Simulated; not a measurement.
# EuSi2I2, PBE: a self-consistent calculation at fixed positions

Program: an electronic-structure code (development build), plane waves with its own PAW datasets. The cell is a known structure type with other elements put in, at an estimated volume. It was generated, and needn't be a real material.

## Input

Lengths are in Å, energies in eV and positions fractional. Keys for the starting density, mixing and convergence are left out.

```yaml
crystal:
  lattice:
    - [2.468469, 4.27551, 0.0]
    - [-2.468469, 4.27551, 0.0]
    - [0.0, 0.0, 8.571449]
  atoms:
    - { symbol: Eu, position: [0.0, 0.0, 0.0] }
    - { symbol: Si, position: [0.33333, 0.33334, 0.2617] }
    - { symbol: Si, position: [0.66667, 0.66666, 0.7383] }
    - { symbol: I, position: [0.33333, 0.33334, 0.6298] }
    - { symbol: I, position: [0.66667, 0.66666, 0.3702] }
kpoints:
  mp_grid: { grid: [4, 4, 2], shift: [0.0, 0.0, 0.5] }
magnetization:
  spin_polarized: false
scf:
  occupations: { method: fermi_dirac }
  lower_state_search: "off"
hamiltonian:
  pseudopotentials: { kind: paw }
  xc: pbe
basis:
  ecutwfc: 420
```

## Result

- Free energy: -25054.2801 eV per cell, -5010.8560 eV per atom (its zero depends on the PAW datasets)
- Energy extrapolated to zero smearing: -25053.7758 eV per cell
- Valence electrons: 59
- k-points at the start of the run: 5
- Spin: not polarised

Electrons near each atom are the smooth valence density's integral over a sphere (radii in Å: Eu 1.40, Si 1.40, I 1.40). The spheres may overlap, only waves up to 11 Å⁻¹ are summed, and the values aren't ionic charges.

| Atom | Electrons |
|---|---|
| Eu 1 | 14.60 |
| Si 2 | 2.80 |
| Si 3 | 2.80 |
| I 4 | 15.00 |
| I 5 | 15.00 |

Long-wave Fourier components of the smooth valence density, as its integral over the cell times exp(-iG·r), in electrons:

| h k l | d, Å | Re | Im |
|---|---|---|---|
| 0 0 1 | 8.571 | -6.64 | 0.00 |
| 0 0 2 | 4.286 | 6.69 | 0.00 |
| 0 1 0 | 4.276 | -2.70 | 0.00 |
| 1 0 0 | 4.276 | -2.70 | 0.00 |
| 1 1 0 | 4.276 | -2.70 | 0.00 |
| 0 1 1 | 3.826 | 32.0 | 0.00 |
| 0 1 -1 | 3.826 | 7.65 | 0.00 |
| 1 0 1 | 3.826 | 32.0 | 0.00 |
| 1 0 -1 | 3.826 | 7.65 | 0.00 |
| 1 1 1 | 3.826 | 7.65 | 0.00 |
| 1 1 -1 | 3.826 | 32.0 | 0.00 |
| 0 1 2 | 3.027 | -5.93 | 0.00 |
| 0 1 -2 | 3.027 | 28.7 | 0.00 |
| 1 0 2 | 3.027 | -5.93 | 0.00 |

This state isn't known to be the ground state.
